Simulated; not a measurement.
# H2Cl2Zr2, PBE: a self-consistent calculation at fixed positions

Program: an electronic-structure code (development build), plane waves with its own PAW datasets. The cell is a known structure type with other elements put in, at an estimated volume. It was generated, and needn't be a real material.

## Input

Lengths are in Å, energies in eV and positions fractional. Keys for the starting density, mixing and convergence are left out.

```yaml
crystal:
  lattice:
    - [1.771679, 3.068637, 0.0]
    - [-1.771679, 3.068637, 0.0]
    - [-1.771679, 1.022876, 8.66775]
  atoms:
    - { symbol: H, position: [0.198, 0.604, 0.594] }
    - { symbol: H, position: [0.802, 0.396, 0.406] }
    - { symbol: Cl, position: [0.3893, 0.2214, 0.1679] }
    - { symbol: Cl, position: [0.6107, 0.7786, 0.8321] }
    - { symbol: Zr, position: [0.11723, 0.76554, 0.35169] }
    - { symbol: Zr, position: [0.88277, 0.23446, 0.64831] }
kpoints:
  mp_grid: { grid: [6, 6, 2], shift: [0.0, 0.0, 0.0] }
magnetization:
  spin_polarized: false
scf:
  occupations: { method: fermi_dirac }
  lower_state_search: "off"
hamiltonian:
  pseudopotentials: { kind: paw }
  xc: pbe
basis:
  ecutwfc: 420
```

## Result

- Free energy: -10564.3796 eV per cell, -1760.7299 eV per atom (its zero depends on the PAW datasets)
- Energy extrapolated to zero smearing: -10564.3172 eV per cell
- Valence electrons: 40
- k-points at the start of the run: 26
- Spin: not polarised

Electrons near each atom are the smooth valence density's integral over a sphere (radii in Å: H 0.66, Cl 1.28, Zr 1.40). The spheres may overlap, only waves up to 11 Å⁻¹ are summed, and the values aren't ionic charges.

| Atom | Electrons |
|---|---|
| H 1 | 0.72 |
| H 2 | 0.72 |
| Cl 3 | 6.31 |
| Cl 4 | 6.31 |
| Zr 5 | 10.12 |
| Zr 6 | 10.12 |

Long-wave Fourier components of the smooth valence density, as its integral over the cell times exp(-iG·r), in electrons:

| h k l | d, Å | Re | Im |
|---|---|---|---|
| 0 0 1 | 8.668 | -8.20 | 0.00 |
| 0 0 2 | 4.334 | -9.11 | 0.00 |
| 0 1 1 | 3.047 | 3.85 | 0.00 |
| 1 1 0 | 3.047 | 3.85 | 0.00 |
| 1 0 0 | 3.047 | 3.85 | 0.00 |
| 0 1 0 | 2.987 | 1.32 | 0.00 |
| 1 1 1 | 2.987 | 1.32 | 0.00 |
| 1 0 -1 | 2.987 | 1.32 | 0.00 |
| 0 0 3 | 2.889 | 4.26 | 0.00 |
| 0 1 2 | 2.775 | -15.9 | 0.00 |
| 1 1 -1 | 2.775 | -15.9 | 0.00 |
| 1 0 1 | 2.775 | -15.9 | 0.00 |
| 0 1 -1 | 2.643 | -2.04 | 0.00 |
| 1 0 -2 | 2.643 | -2.04 | 0.00 |

This state isn't known to be the ground state.
